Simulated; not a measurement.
# Ba6Ge2O2, a composed functional: a self-consistent calculation at fixed positions

Program: an electronic-structure code (development build), plane waves with its own PAW datasets. The cell is a slab in vacuum. It was generated, and needn't be a real material.

## Input

Lengths are in Å, energies in eV and positions fractional. Keys for the starting density, mixing and convergence are left out.

```yaml
crystal:
  lattice:
    - [5.524822, 0.0, 0.0]
    - [-0.103174, -5.444776, 0.0]
    - [0.0, 0.0, 25.29401199]
  atoms:
    - { symbol: Ba, position: [0.053204, 0.959274, 0.44849989] }
    - { symbol: Ba, position: [0.058459, 0.056501, 0.66395209] }
    - { symbol: Ba, position: [0.013104, 0.502498, 0.33604792] }
    - { symbol: Ba, position: [0.017853, 0.479559, 0.54023318] }
    - { symbol: Ba, position: [0.454256, 0.968292, 0.350328] }
    - { symbol: Ba, position: [0.513472, 0.89504, 0.55124481] }
    - { symbol: Ge, position: [0.571945, 0.458098, 0.45122223] }
    - { symbol: Ge, position: [0.534181, 0.50118, 0.66117026] }
    - { symbol: O, position: [0.020895, 0.978632, 0.36069933] }
    - { symbol: O, position: [0.003433, 0.959524, 0.54466163] }
kpoints:
  mp_grid: { grid: [3, 4, 1], shift: [0.0, 0.0, 0.0] }
magnetization:
  spin_polarized: false
scf:
  occupations: { method: fermi_dirac, width: 0.0474 }
  lower_state_search: "off"
hamiltonian:
  pseudopotentials: { kind: paw }
  xc: { exchange: { pbe: 0.52, rpbe: 0.48 }, correlation: pbe }
efield:
  axis: 3
  dipole_correction: true
basis:
  ecutwfc: 420
```

## Result

- Free energy: -45461.3256 eV per cell, -4546.1326 eV per atom (its zero depends on the PAW datasets)
- Energy extrapolated to zero smearing: -45461.2815 eV per cell
- Valence electrons: 100
- k-points at the start of the run: 7
- Spin: not polarised

Electrons near each atom are the smooth valence density's integral over a sphere (radii in Å: Ba 1.40, Ge 1.40, O 0.95). The spheres may overlap, only waves up to 11 Å⁻¹ are summed, and the values aren't ionic charges.

| Atom | Electrons |
|---|---|
| Ba 1 | 7.58 |
| Ba 2 | 7.31 |
| Ba 3 | 7.37 |
| Ba 4 | 7.41 |
| Ba 5 | 7.43 |
| Ba 6 | 7.39 |
| Ge 7 | 12.69 |
| Ge 8 | 12.56 |
| O 9 | 5.67 |
| O 10 | 5.61 |

Long-wave Fourier components of the smooth valence density, as its integral over the cell times exp(-iG·r), in electrons:

| h k l | d, Å | Re | Im |
|---|---|---|---|
| 0 0 1 | 25.294 | -74.2 | -0.79 |
| 0 0 2 | 12.647 | 20.7 | 2.61 |
| 0 0 3 | 8.431 | 15.5 | -4.72 |
| 0 0 4 | 6.324 | -13.0 | 4.42 |
| 1 0 0 | 5.524 | 0.65 | -0.12 |
| 0 1 0 | 5.445 | -2.13 | 3.21 |
| 1 0 1 | 5.397 | -2.82 | -8.31 |
| 1 0 -1 | 5.397 | 0.87 | 6.27 |
| 0 1 1 | 5.323 | 2.44 | -9.16 |
| 0 1 -1 | 5.323 | -0.96 | 2.79 |
| 1 0 2 | 5.062 | 3.07 | 9.01 |
| 1 0 -2 | 5.062 | 0.28 | -2.58 |
| 0 0 5 | 5.059 | -10.4 | -0.23 |
| 0 1 2 | 5.001 | 0.89 | 8.36 |

This state isn't known to be the ground state.
